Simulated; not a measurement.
# Se2Na4, r2SCAN: a self-consistent calculation at fixed positions

Program: an electronic-structure code (development build), plane waves with its own PAW datasets. The cell is strained, with displaced atoms. It was generated, and needn't be a real material.

## Input

Lengths are in Å, energies in eV and positions fractional. Keys for the starting density, mixing and convergence are left out.

```yaml
crystal:
  lattice:
    - [-3.40134, -0.001107, 3.400863]
    - [3.396736, 0.000246, 3.396259]
    - [0.001353, 6.799739, -0.000861]
  atoms:
    - { symbol: Se, position: [0.023329, 0.966492, 0.019402] }
    - { symbol: Se, position: [0.446181, 0.526604, 0.52781] }
    - { symbol: Na, position: [0.033427, 0.488716, 0.224398] }
    - { symbol: Na, position: [0.400955, 0.997885, 0.794763] }
    - { symbol: Na, position: [0.009485, 0.506976, 0.730137] }
    - { symbol: Na, position: [0.476699, 0.924673, 0.163616] }
kpoints:
  mp_grid: { grid: [4, 4, 3], shift: [0.0, 0.0, 0.0] }
magnetization:
  spin_polarized: false
scf:
  occupations: { method: tetrahedron }
  lower_state_search: "off"
hamiltonian:
  pseudopotentials: { kind: paw }
  xc: r2scan
basis:
  ecutwfc: 500
```

## Result

- Free energy: -16916.3977 eV per cell, -2819.3996 eV per atom (its zero depends on the PAW datasets)
- Valence electrons: 68
- k-points at the start of the run: 26
- Spin: not polarised

Electrons near each atom are the smooth valence density's integral over a sphere (radii in Å: Se 1.40, Na 1.40). The spheres may overlap, only waves up to 11 Å⁻¹ are summed, and the values aren't ionic charges.

| Atom | Electrons |
|---|---|
| Se 1 | 15.24 |
| Se 2 | 15.06 |
| Na 3 | 8.30 |
| Na 4 | 8.44 |
| Na 5 | 8.37 |
| Na 6 | 8.44 |

Long-wave Fourier components of the smooth valence density, as the integral over the cell of the density times exp(-iG·r), in electrons:

| h k l | d, Å | Re | Im |
|---|---|---|---|
| 0 0 1 | 6.800 | 6.79 | 1.71 |
| 1 0 0 | 4.810 | 2.02 | -14.3 |
| 0 1 0 | 4.803 | -0.90 | 8.63 |
| 1 0 -1 | 3.928 | 16.8 | 3.39 |
| 1 0 1 | 3.926 | 22.0 | -2.62 |
| 0 1 1 | 3.923 | 31.9 | -0.15 |
| 0 1 -1 | 3.923 | 28.1 | 4.54 |
| 0 0 2 | 3.400 | 0.16 | -13.3 |
| 1 -1 0 | 3.399 | -4.50 | 1.86 |
| 1 1 0 | 3.399 | -1.58 | -3.71 |
| 1 -1 -1 | 3.041 | -10.0 | -9.09 |
| 1 1 -1 | 3.040 | -4.74 | -4.22 |
| 1 -1 1 | 3.040 | 1.64 | -8.54 |
| 1 1 1 | 3.040 | -3.79 | -4.26 |

This state isn't known to be the ground state.
